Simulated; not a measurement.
# O6CaBa2, a composed functional: a self-consistent calculation at fixed positions

Program: an electronic-structure code (development build), plane waves with its own PAW datasets. The cell is a crystal's, with a point defect. It was generated, and needn't be a real material.

## Input

Lengths are in Å, energies in eV and positions fractional. Keys for the starting density, mixing and convergence are left out.

```yaml
crystal:
  lattice:
    - [-0.01887, 6.044896, 0.059278]
    - [6.109864, -0.01887, 0.104024]
    - [2.971847, 2.971044, -4.166741]
  atoms:
    - { symbol: O, position: [0.267455, 0.208865, 0.994182] }
    - { symbol: O, position: [0.227062, 0.726925, 0.994136] }
    - { symbol: O, position: [0.732567, 0.786069, 0.998257] }
    - { symbol: O, position: [0.778081, 0.274428, 0.00045] }
    - { symbol: Ca, position: [0.50924, 0.515214, 0.987725] }
    - { symbol: Ba, position: [0.758988, 0.254023, 0.481471] }
    - { symbol: Ba, position: [0.241075, 0.740291, 0.504573] }
    - { symbol: O, position: [0.21926, 0.236112, 0.555563] }
    - { symbol: O, position: [0.789983, 0.791187, 0.432354] }
kpoints:
  mp_grid: { grid: [4, 4, 4], shift: [0.5, 0.0, 0.0] }
magnetization:
  spin_polarized: false
scf:
  occupations: { method: fermi_dirac, width: 0.0542 }
  lower_state_search: "off"
hamiltonian:
  pseudopotentials: { kind: paw }
  xc: { exchange: r2scan, correlation: pbe }
total_charge: -2
basis:
  ecutwfc: 500
```

## Result

- Free energy: -17143.3864 eV per cell, -1904.8207 eV per atom (its zero depends on the PAW datasets)
- Energy extrapolated to zero smearing: -17143.3163 eV per cell
- Valence electrons: 68
- k-points at the start of the run: 32
- Spin: not polarised

Electrons near each atom are the smooth valence density's integral over a sphere (radii in Å: O 0.95, Ca 1.40, Ba 1.40). The spheres may overlap, only waves up to 11 Å⁻¹ are summed, and the values aren't ionic charges.

| Atom | Electrons |
|---|---|
| O 1 | 5.48 |
| O 2 | 5.54 |
| O 3 | 5.52 |
| O 4 | 5.53 |
| Ca 5 | 8.99 |
| Ba 6 | 7.39 |
| Ba 7 | 7.39 |
| O 8 | 5.46 |
| O 9 | 5.47 |

Long-wave Fourier components of the smooth valence density, as its integral over the cell times exp(-iG·r), in electrons:

| h k l | d, Å | Re | Im |
|---|---|---|---|
| 0 1 0 | 5.041 | -5.34 | 0.65 |
| 1 0 0 | 4.971 | -3.95 | 0.37 |
| 0 1 1 | 4.879 | -4.73 | 0.12 |
| 1 0 1 | 4.878 | -4.71 | -0.13 |
| 1 -1 0 | 4.310 | 6.00 | 1.06 |
| 1 1 1 | 4.282 | 6.32 | -2.51 |
| 0 0 1 | 4.246 | 7.73 | 0.13 |
| 1 1 0 | 3.074 | 4.10 | -0.10 |
| 0 2 1 | 3.054 | 5.07 | -1.82 |
| 1 -1 1 | 3.040 | 3.60 | 0.05 |
| 2 0 1 | 3.022 | 4.18 | -0.19 |
| 1 -1 -1 | 3.010 | 3.66 | -0.87 |
| 1 1 2 | 2.959 | 3.46 | 0.60 |
| 1 2 1 | 2.619 | -9.96 | 0.53 |

This state isn't known to be the ground state.
